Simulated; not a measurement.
# Os2, a composed functional: a self-consistent calculation at fixed positions

Program: an electronic-structure code (development build), plane waves with its own PAW datasets. The cell is a known structure type with other elements put in, at an estimated volume. It was generated, and needn't be a real material.

## Input

Lengths are in Å, energies in eV and positions fractional. Keys for the starting density, mixing and convergence are left out.

```yaml
crystal:
  lattice:
    - [1.354854, 2.346674, 0.0]
    - [-1.354854, 2.346674, 0.0]
    - [0.0, 0.0, 4.288083]
  atoms:
    - { symbol: Os, position: [0.33333, 0.33334, 0.25] }
    - { symbol: Os, position: [0.66666, 0.66667, 0.75] }
kpoints:
  mp_grid: { grid: [8, 8, 4], shift: [0.0, 0.0, 0.0] }
magnetization:
  spin_polarized: false
scf:
  occupations: { method: fermi_dirac }
  lower_state_search: "off"
hamiltonian:
  pseudopotentials: { kind: paw }
  xc: { exchange: { pbe: 0.79, b88: 0.21 }, correlation: lyp }
basis:
  ecutwfc: 420
```

## Result

- Free energy: -22757.4945 eV per cell, -11378.7472 eV per atom (its zero depends on the PAW datasets)
- Energy extrapolated to zero smearing: -22757.4808 eV per cell
- Valence electrons: 32
- k-points at the start of the run: 30
- Spin: not polarised

Electrons near each atom are the smooth valence density's integral over a sphere (radii in Å: Os 1.40). The spheres may overlap, only waves up to 11 Å⁻¹ are summed, and the values aren't ionic charges.

| Atom | Electrons |
|---|---|
| Os 1 | 15.33 |
| Os 2 | 15.33 |

Long-wave Fourier components of the smooth valence density, as its integral over the cell times exp(-iG·r), in electrons:

| h k l | d, Å | Re | Im |
|---|---|---|---|
| 0 1 0 | 2.347 | -6.66 | 0.00 |
| 1 0 0 | 2.347 | -6.66 | 0.00 |
| 1 1 0 | 2.347 | -6.66 | 0.00 |
| 0 0 2 | 2.144 | -11.5 | 0.00 |
| 0 1 1 | 2.059 | -9.27 | 0.00 |
| 0 1 -1 | 2.059 | 9.27 | 0.00 |
| 1 0 1 | 2.059 | -9.27 | 0.00 |
| 1 0 -1 | 2.059 | 9.27 | 0.00 |
| 1 1 1 | 2.059 | 9.27 | 0.00 |
| 1 1 -1 | 2.059 | -9.27 | 0.00 |
| 0 1 2 | 1.583 | 2.98 | 0.00 |
| 0 1 -2 | 1.583 | 2.98 | 0.00 |
| 1 0 2 | 1.583 | 2.98 | 0.00 |
| 1 0 -2 | 1.583 | 2.98 | 0.00 |

This state isn't known to be the ground state.
